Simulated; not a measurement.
# Cl4Os, a composed functional: a self-consistent calculation at fixed positions

Program: an electronic-structure code (development build), plane waves with its own PAW datasets. The cell is strained, with displaced atoms. It was generated, and needn't be a real material.

## Input

Lengths are in Å, energies in eV and positions fractional. Keys for the starting density, mixing and convergence are left out.

```yaml
crystal:
  lattice:
    - [4.067292, 4.260434, -0.004454]
    - [4.065663, -4.258883, 0.00289]
    - [0.000702, 0.00314, -3.646118]
  atoms:
    - { symbol: Cl, position: [0.178734, 0.799896, 0.524532] }
    - { symbol: Cl, position: [0.79639, 0.156289, 0.463481] }
    - { symbol: Os, position: [0.018842, 0.966877, 0.003844], spin: 2.0 }
    - { symbol: Cl, position: [0.271312, 0.345554, 0.039483] }
    - { symbol: Cl, position: [0.737448, 0.749094, 0.023628] }
kpoints:
  mp_grid: { grid: [3, 3, 5], shift: [0, 0, 0] }
magnetization:
  spin_polarized: true
scf:
  occupations: { method: fermi_dirac }
hamiltonian:
  pseudopotentials: { kind: paw }
  xc:
    exchange: hjs_pbesol
    correlation: pbesol
    exx: { coeff: 0.241, omega: 0.241 }
basis:
  ecutwfc: 420
```

## Result

- Free energy: -15553.0657 eV per cell, -3110.6131 eV per atom (its zero depends on the PAW datasets)
- Energy extrapolated to zero smearing: -15553.0654 eV per cell
- Valence electrons: 44
- k-points at the start of the run: 23
- Spin: collinear
- Total spin moment of the cell: about 2.0 μB

Electrons near each atom are the smooth valence density's integral over a sphere (radii in Å: Cl 1.28, Os 1.40). The spheres may overlap, only waves up to 11 Å⁻¹ are summed, and the values aren't ionic charges. The spin moments are the program's own, from other spheres that don't overlap.

| Atom | Electrons | Spin moment, μB |
|---|---|---|
| Cl 1 | 6.36 | 0.05 |
| Cl 2 | 6.19 | -0.03 |
| Os 3 | 14.96 | 0.93 |
| Cl 4 | 6.12 | 0.13 |
| Cl 5 | 6.44 | 0.23 |

Long-wave Fourier components of the smooth valence density, as its integral over the cell times exp(-iG·r), in electrons:

| h k l | d, Å | Re | Im |
|---|---|---|---|
| 1 0 0 | 5.884 | 16.3 | -1.29 |
| 0 1 0 | 5.882 | 14.7 | 4.25 |
| 1 -1 0 | 4.260 | 13.7 | -0.70 |
| 1 1 0 | 4.066 | 12.0 | 6.01 |
| 0 0 1 | 3.646 | 10.5 | -2.29 |
| 1 0 1 | 3.101 | 6.82 | -1.25 |
| 0 1 -1 | 3.100 | 5.34 | 2.15 |
| 0 1 1 | 3.098 | 2.56 | 2.10 |
| 1 0 -1 | 3.097 | 4.98 | -1.09 |
| 2 0 0 | 2.942 | -2.84 | -2.33 |
| 0 2 0 | 2.941 | -0.52 | 5.75 |
| 1 -1 1 | 2.772 | 18.7 | -2.56 |
| 1 -1 -1 | 2.768 | 16.2 | -0.17 |
| 1 1 1 | 2.715 | -2.08 | 1.89 |

This state isn't known to be the ground state.
